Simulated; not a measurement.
# Sc2B2, a composed functional: a self-consistent calculation at fixed positions

Program: an electronic-structure code (development build), plane waves with its own PAW datasets. The cell is a known structure type with other elements put in, at an estimated volume. It was generated, and needn't be a real material.

## Input

Lengths are in Å, energies in eV and positions fractional. Keys for the starting density, mixing and convergence are left out.

```yaml
crystal:
  lattice:
    - [3.485984, 0.0, 0.0]
    - [1.742992, -4.610632, 0.0]
    - [0.0, 0.0, -3.346461]
  atoms:
    - { symbol: Sc, position: [0.146, 0.708, 0.75] }
    - { symbol: Sc, position: [0.854, 0.292, 0.25] }
    - { symbol: B, position: [0.444, 0.112, 0.75] }
    - { symbol: B, position: [0.556, 0.888, 0.25] }
kpoints:
  mp_grid: { grid: [6, 4, 5], shift: [0.5, 0.5, 0.0] }
magnetization:
  spin_polarized: false
scf:
  occupations: { method: fermi_dirac }
  lower_state_search: "off"
hamiltonian:
  pseudopotentials: { kind: paw }
  xc: { exchange: r2scan, correlation: pbesol }
basis:
  ecutwfc: 500
```

## Result

- Free energy: -4604.7135 eV per cell, -1151.1784 eV per atom (its zero depends on the PAW datasets)
- Energy extrapolated to zero smearing: -4604.6770 eV per cell
- Valence electrons: 28
- k-points at the start of the run: 36
- Spin: not polarised

Electrons near each atom are the smooth valence density's integral over a sphere (radii in Å: Sc 1.40, B 1.15). The spheres may overlap, only waves up to 11 Å⁻¹ are summed, and the values aren't ionic charges.

| Atom | Electrons |
|---|---|
| Sc 1 | 9.67 |
| Sc 2 | 9.67 |
| B 3 | 2.86 |
| B 4 | 2.86 |

Long-wave Fourier components of the smooth valence density, as its integral over the cell times exp(-iG·r), in electrons:

| h k l | d, Å | Re | Im |
|---|---|---|---|
| 0 1 0 | 4.611 | -0.89 | 0.00 |
| 1 0 0 | 3.261 | 5.25 | 0.00 |
| 1 1 0 | 3.261 | 5.26 | 0.00 |
| 0 1 1 | 2.708 | -9.39 | 0.00 |
| 0 1 -1 | 2.708 | 9.39 | 0.00 |
| 1 0 1 | 2.335 | 8.49 | 0.00 |
| 1 0 -1 | 2.335 | -8.49 | 0.00 |
| 1 1 1 | 2.335 | -8.49 | 0.00 |
| 1 1 -1 | 2.335 | 8.49 | 0.00 |
| 1 2 0 | 2.305 | -9.72 | 0.00 |
| 1 -1 0 | 2.305 | -9.71 | 0.00 |
| 0 2 0 | 2.305 | -8.43 | 0.00 |
| 1 2 1 | 1.899 | -3.36 | 0.00 |
| 1 2 -1 | 1.899 | 3.36 | 0.00 |

This state isn't known to be the ground state.
